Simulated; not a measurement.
# SmCuGa3, PBE: a self-consistent calculation at fixed positions

Program: an electronic-structure code (development build), plane waves with its own PAW datasets. The cell is strained, with displaced atoms. It was generated, and needn't be a real material.

## Input

Lengths are in Å, energies in eV and positions fractional. Keys for the starting density, mixing and convergence are left out.

```yaml
crystal:
  lattice:
    - [-0.048638, 4.195567, 0.040354]
    - [4.193432, -0.048638, -0.002505]
    - [2.075587, 2.022065, -5.291267]
  atoms:
    - { symbol: Sm, position: [0.197026, 0.157851, 0.719377], spin: 5.0 }
    - { symbol: Cu, position: [0.505738, 0.521999, 0.955317], spin: 1.0 }
    - { symbol: Ga, position: [0.861838, 0.401814, 0.220462] }
    - { symbol: Ga, position: [0.42391, 0.907431, 0.195768] }
    - { symbol: Ga, position: [0.770064, 0.726482, 0.492402] }
kpoints:
  mp_grid: { grid: [5, 5, 4], shift: [0.0, 0.5, 0.5] }
magnetization:
  spin_polarized: true
scf:
  occupations: { method: fermi_dirac }
hamiltonian:
  pseudopotentials: { kind: paw }
  xc: pbe
basis:
  ecutwfc: 420
```

## Result

- Free energy: -26220.8333 eV per cell, -5244.1667 eV per atom (its zero depends on the PAW datasets)
- Energy extrapolated to zero smearing: -26220.6981 eV per cell
- Valence electrons: 74
- k-points at the start of the run: 50
- Spin: collinear
- Total spin moment of the cell: about 5.7 μB

Electrons near each atom are the smooth valence density's integral over a sphere (radii in Å: Sm 1.40, Cu 1.40, Ga 1.40). The spheres may overlap, only waves up to 11 Å⁻¹ are summed, and the values aren't ionic charges. The spin moments are the program's own, from other spheres that don't overlap.

| Atom | Electrons | Spin moment, μB |
|---|---|---|
| Sm 1 | 13.72 | 5.53 |
| Cu 2 | 18.78 | 0.00 |
| Ga 3 | 12.21 | -0.01 |
| Ga 4 | 12.19 | -0.01 |
| Ga 5 | 12.31 | -0.01 |

Long-wave Fourier components of the smooth valence density, as its integral over the cell times exp(-iG·r), in electrons:

| h k l | d, Å | Re | Im |
|---|---|---|---|
| 0 0 1 | 5.309 | 8.74 | -5.07 |
| 1 0 0 | 3.927 | -13.8 | 3.73 |
| 0 1 1 | 3.901 | -5.41 | -3.97 |
| 0 1 0 | 3.898 | -11.4 | 3.10 |
| 1 0 1 | 3.875 | -5.68 | -6.86 |
| 1 -1 0 | 3.000 | 13.8 | -4.43 |
| 1 1 1 | 2.931 | 13.0 | -1.03 |
| 1 0 -1 | 2.731 | -26.8 | -7.12 |
| 0 1 2 | 2.706 | -19.0 | 6.08 |
| 0 1 -1 | 2.704 | -17.5 | -5.32 |
| 1 0 2 | 2.680 | -16.1 | 7.21 |
| 0 0 2 | 2.655 | -1.49 | -3.15 |
| 1 -1 -1 | 2.628 | -0.86 | -22.6 |
| 1 -1 1 | 2.596 | -0.69 | 30.0 |

This state isn't known to be the ground state. An open f shell has many self-consistent states, and a run often ends in a higher one.
